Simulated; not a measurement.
# LaFe2As2, a composed functional: a self-consistent calculation at fixed positions

Program: an electronic-structure code (development build), plane waves with its own PAW datasets. The cell is a known structure type with other elements put in, at an estimated volume. It was generated, and needn't be a real material.

## Input

Lengths are in Å, energies in eV and positions fractional. Keys for the starting density, mixing and convergence are left out.

```yaml
crystal:
  lattice:
    - [0.0, 3.9479503, 0.0]
    - [3.9479503, 0.0, 0.0]
    - [1.97397515, 1.97397515, -6.12714548]
  atoms:
    - { symbol: La, position: [0.0, 0.0, 0.0] }
    - { symbol: Fe, position: [0.25, 0.75, 0.5], spin: 4.0 }
    - { symbol: Fe, position: [0.75, 0.25, 0.5], spin: 4.0 }
    - { symbol: As, position: [0.3625, 0.3625, 0.275] }
    - { symbol: As, position: [0.6375, 0.6375, 0.725] }
kpoints:
  mp_grid: { grid: [5, 5, 3], shift: [0, 0, 0] }
magnetization:
  spin_polarized: true
scf:
  occupations: { method: fermi_dirac }
hamiltonian:
  pseudopotentials: { kind: paw }
  xc:
    exchange: pbe
    correlation: pbe
    exx: { coeff: 0.404, omega: 0.307 }
basis:
  ecutwfc: 420
```

## Result

- Free energy: -24934.3075 eV per cell, -4986.8615 eV per atom (its zero depends on the PAW datasets)
- Energy extrapolated to zero smearing: -24934.2864 eV per cell
- Valence electrons: 73
- k-points at the start of the run: 24
- Spin: collinear
- Total spin moment of the cell: about 6.7 μB

Electrons near each atom are the smooth valence density's integral over a sphere (radii in Å: La 1.40, Fe 1.40, As 1.40). The spheres may overlap, only waves up to 11 Å⁻¹ are summed, and the values aren't ionic charges. The spin moments are the program's own, from other spheres that don't overlap.

| Atom | Electrons | Spin moment, μB |
|---|---|---|
| La 1 | 8.15 | -0.10 |
| Fe 2 | 15.63 | 3.37 |
| Fe 3 | 15.63 | 3.37 |
| As 4 | 14.49 | 0.04 |
| As 5 | 14.49 | 0.04 |

Long-wave Fourier components of the smooth valence density, as the integral over the cell of the density times exp(-iG·r), in electrons:

| h k l | d, Å | Re | Im |
|---|---|---|---|
| 0 0 1 | 6.127 | -25.0 | 0.00 |
| 0 1 0 | 3.758 | -9.51 | 0.00 |
| 0 1 1 | 3.758 | -9.51 | 0.00 |
| 1 0 0 | 3.758 | -9.51 | 0.00 |
| 1 0 1 | 3.758 | -9.51 | 0.00 |
| 0 0 2 | 3.064 | 7.59 | 0.00 |
| 0 1 2 | 2.839 | 20.1 | 0.00 |
| 0 1 -1 | 2.839 | 20.1 | 0.00 |
| 1 0 2 | 2.839 | 20.1 | 0.00 |
| 1 0 -1 | 2.839 | 20.1 | 0.00 |
| 1 1 1 | 2.792 | 0.94 | 0.00 |
| 1 -1 0 | 2.792 | 0.94 | 0.00 |
| 1 1 0 | 2.540 | 20.4 | 0.00 |
| 1 1 2 | 2.540 | 20.4 | 0.00 |

This state isn't known to be the ground state.
